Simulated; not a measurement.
# Yb2Sn6, PBE +U: a self-consistent calculation at fixed positions

Program: an electronic-structure code (development build), plane waves with its own PAW datasets. The cell matches entry 1541117 of the Crystallography Open Database, at 1.048 times its volume per atom.

## Input

Lengths are in Å, energies in eV and positions fractional. Keys for the starting density, mixing and convergence are left out.

```yaml
crystal:
  lattice:
    - [4.93741407, 4.93741407, 0.0]
    - [0.0, 4.93741407, 4.93741407]
    - [4.93741407, 0.0, 4.93741407]
  atoms:
    - { symbol: Yb, position: [0.0, 0.0, 0.0] }
    - { symbol: Yb, position: [0.5, 0.5, 0.5] }
    - { symbol: Sn, position: [0.0, 0.5, 0.0] }
    - { symbol: Sn, position: [0.5, 0.0, 0.5] }
    - { symbol: Sn, position: [0.0, 0.0, 0.5] }
    - { symbol: Sn, position: [0.5, 0.5, 0.0] }
    - { symbol: Sn, position: [0.0, 0.5, 0.5] }
    - { symbol: Sn, position: [0.5, 0.0, 0.0] }
kpoints:
  mp_grid: { grid: [3, 3, 3], shift: [0.0, 0.0, 0.0] }
magnetization:
  spin_polarized: true
scf:
  occupations: { method: fermi_dirac }
hamiltonian:
  pseudopotentials: { kind: paw }
  xc: pbe
  hubbard:
    projectors: all-electron-ortho-atomic
    sites: [{ species: Yb, l: f, u_eff: 6.04 }]
basis:
  ecutwfc: 420
```

## Result

- Free energy: -63737.5407 eV per cell, -7967.1926 eV per atom (its zero depends on the PAW datasets)
- Energy extrapolated to zero smearing: -63737.4664 eV per cell
- Valence electrons: 132
- k-points at the start of the run: 4
- Spin: collinear, with every site's spin moment under 0.01 μB

Electrons near each atom are the smooth valence density's integral over a sphere (radii in Å: Yb 1.40, Sn 1.40). The spheres may overlap, only waves up to 11 Å⁻¹ are summed, and the values aren't ionic charges.

| Atom | Electrons |
|---|---|
| Yb 1 | 22.05 |
| Yb 2 | 22.05 |
| Sn 3 | 12.10 |
| Sn 4 | 12.10 |
| Sn 5 | 12.10 |
| Sn 6 | 12.10 |
| Sn 7 | 12.10 |
| Sn 8 | 12.10 |

Long-wave Fourier components of the smooth valence density, as its integral over the cell times exp(-iG·r), in electrons:

| h k l | d, Å | Re | Im |
|---|---|---|---|
| 1 1 0 | 4.937 | 18.5 | 0.00 |
| 0 1 1 | 4.937 | 18.5 | 0.00 |
| 1 0 1 | 4.937 | 18.5 | 0.00 |
| 1 2 1 | 3.491 | 17.3 | 0.00 |
| 1 -1 0 | 3.491 | 17.3 | 0.00 |
| 2 1 1 | 3.491 | 17.3 | 0.00 |
| 0 1 -1 | 3.491 | 17.3 | 0.00 |
| 1 0 -1 | 3.491 | 17.3 | 0.00 |
| 1 1 2 | 3.491 | 17.3 | 0.00 |
| 0 2 0 | 2.851 | 78.5 | 0.00 |
| 2 0 0 | 2.851 | 78.5 | 0.00 |
| 2 2 2 | 2.851 | 78.5 | 0.00 |
| 0 0 2 | 2.851 | 78.5 | 0.00 |
| 2 2 0 | 2.469 | 69.3 | 0.00 |

This state isn't known to be the ground state.
